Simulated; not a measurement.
# Zn8Si8Eu8, a composed functional: a self-consistent calculation at fixed positions

Program: an electronic-structure code (development build), plane waves with its own PAW datasets. The cell is strained, with displaced atoms. It was generated, and needn't be a real material.

## Input

Lengths are in Å, energies in eV and positions fractional. Keys for the starting density, mixing and convergence are left out.

```yaml
crystal:
  lattice:
    - [6.419426, 3.730136, 0.007248]
    - [-4.2963, 7.489167, 0.008669]
    - [2.138555, 3.749068, 8.709872]
  atoms:
    - { symbol: Zn, position: [0.048318, 0.192062, 0.262973] }
    - { symbol: Zn, position: [0.027814, 0.675671, 0.241973] }
    - { symbol: Zn, position: [0.573985, 0.929685, 0.241929] }
    - { symbol: Zn, position: [0.536551, 0.451131, 0.243681] }
    - { symbol: Zn, position: [0.492717, 0.560887, 0.735653] }
    - { symbol: Zn, position: [0.469637, 0.030172, 0.748979] }
    - { symbol: Zn, position: [0.963822, 0.331856, 0.740731] }
    - { symbol: Zn, position: [0.950665, 0.805462, 0.7434] }
    - { symbol: Si, position: [0.26692, 0.315928, 0.769178] }
    - { symbol: Si, position: [0.292741, 0.804218, 0.745061] }
    - { symbol: Si, position: [0.828825, 0.084316, 0.74286] }
    - { symbol: Si, position: [0.772546, 0.557731, 0.753718] }
    - { symbol: Si, position: [0.205717, 0.441544, 0.249671] }
    - { symbol: Si, position: [0.220703, 0.908586, 0.248503] }
    - { symbol: Si, position: [0.688012, 0.18954, 0.270172] }
    - { symbol: Si, position: [0.695206, 0.703244, 0.280825] }
    - { symbol: Eu, position: [0.019665, 0.988826, 0.971813] }
    - { symbol: Eu, position: [0.016529, 0.519859, 0.990994] }
    - { symbol: Eu, position: [0.498996, 0.734944, 0.994623] }
    - { symbol: Eu, position: [0.463626, 0.233739, 0.003109] }
    - { symbol: Eu, position: [0.283479, 0.614159, 0.498835] }
    - { symbol: Eu, position: [0.259822, 0.143627, 0.492708] }
    - { symbol: Eu, position: [0.768362, 0.866575, 0.491127] }
    - { symbol: Eu, position: [0.77727, 0.378179, 0.495069] }
kpoints:
  mp_grid: { grid: [3, 2, 2], shift: [0.0, 0.0, 0.5] }
magnetization:
  spin_polarized: false
scf:
  occupations: { method: fermi_dirac }
  lower_state_search: "off"
hamiltonian:
  pseudopotentials: { kind: paw }
  xc: { exchange: { rpw86: 0.7, rpbe: 0.3 }, correlation: lda }
basis:
  ecutwfc: 420
```

## Result

- Free energy: -103319.5699 eV per cell, -4304.9821 eV per atom (its zero depends on the PAW datasets)
- Energy extrapolated to zero smearing: -103318.1232 eV per cell
- Valence electrons: 264
- k-points at the start of the run: 6
- Spin: not polarised

Electrons near each atom are the smooth valence density's integral over a sphere (radii in Å: Zn 1.40, Si 1.40, Eu 1.40). The spheres may overlap, only waves up to 11 Å⁻¹ are summed, and the values aren't ionic charges.

| Atom | Electrons |
|---|---|
| Zn 1 | 11.33 |
| Zn 2 | 11.53 |
| Zn 3 | 11.53 |
| Zn 4 | 11.39 |
| Zn 5 | 11.58 |
| Zn 6 | 11.31 |
| Zn 7 | 11.56 |
| Zn 8 | 11.37 |
| Si 9 | 3.34 |
| Si 10 | 3.41 |
| Si 11 | 3.35 |
| Si 12 | 3.58 |
| Si 13 | 3.46 |
| Si 14 | 3.26 |
| Si 15 | 3.30 |
| Si 16 | 3.58 |
| Eu 17 | 14.75 |
| Eu 18 | 14.72 |
| Eu 19 | 14.74 |
| Eu 20 | 14.71 |
| Eu 21 | 14.76 |
| Eu 22 | 14.73 |
| Eu 23 | 14.76 |
| Eu 24 | 14.75 |

Long-wave Fourier components of the smooth valence density, as its integral over the cell times exp(-iG·r), in electrons:

| h k l | d, Å | Re | Im |
|---|---|---|---|
| 0 0 1 | 8.704 | -2.66 | 1.73 |
| 0 1 0 | 8.376 | -5.93 | 5.99 |
| 0 1 1 | 6.934 | 0.92 | 6.00 |
| 1 0 1 | 6.834 | -1.44 | -4.54 |
| 1 0 0 | 6.824 | 0.57 | -1.85 |
| 1 1 1 | 5.574 | 3.53 | 7.18 |
| 1 -1 0 | 5.542 | 7.99 | 3.56 |
| 0 1 -1 | 5.415 | 4.82 | 3.19 |
| 1 1 0 | 5.071 | -8.97 | -2.14 |
| 1 -1 1 | 5.054 | -0.37 | -8.40 |
| 1 0 2 | 4.576 | -0.57 | -3.00 |
| 1 0 -1 | 4.568 | -0.89 | -9.43 |
| 1 1 2 | 4.391 | 2.92 | 3.79 |
| 1 -1 -1 | 4.370 | -4.30 | -4.89 |

This state isn't known to be the ground state.
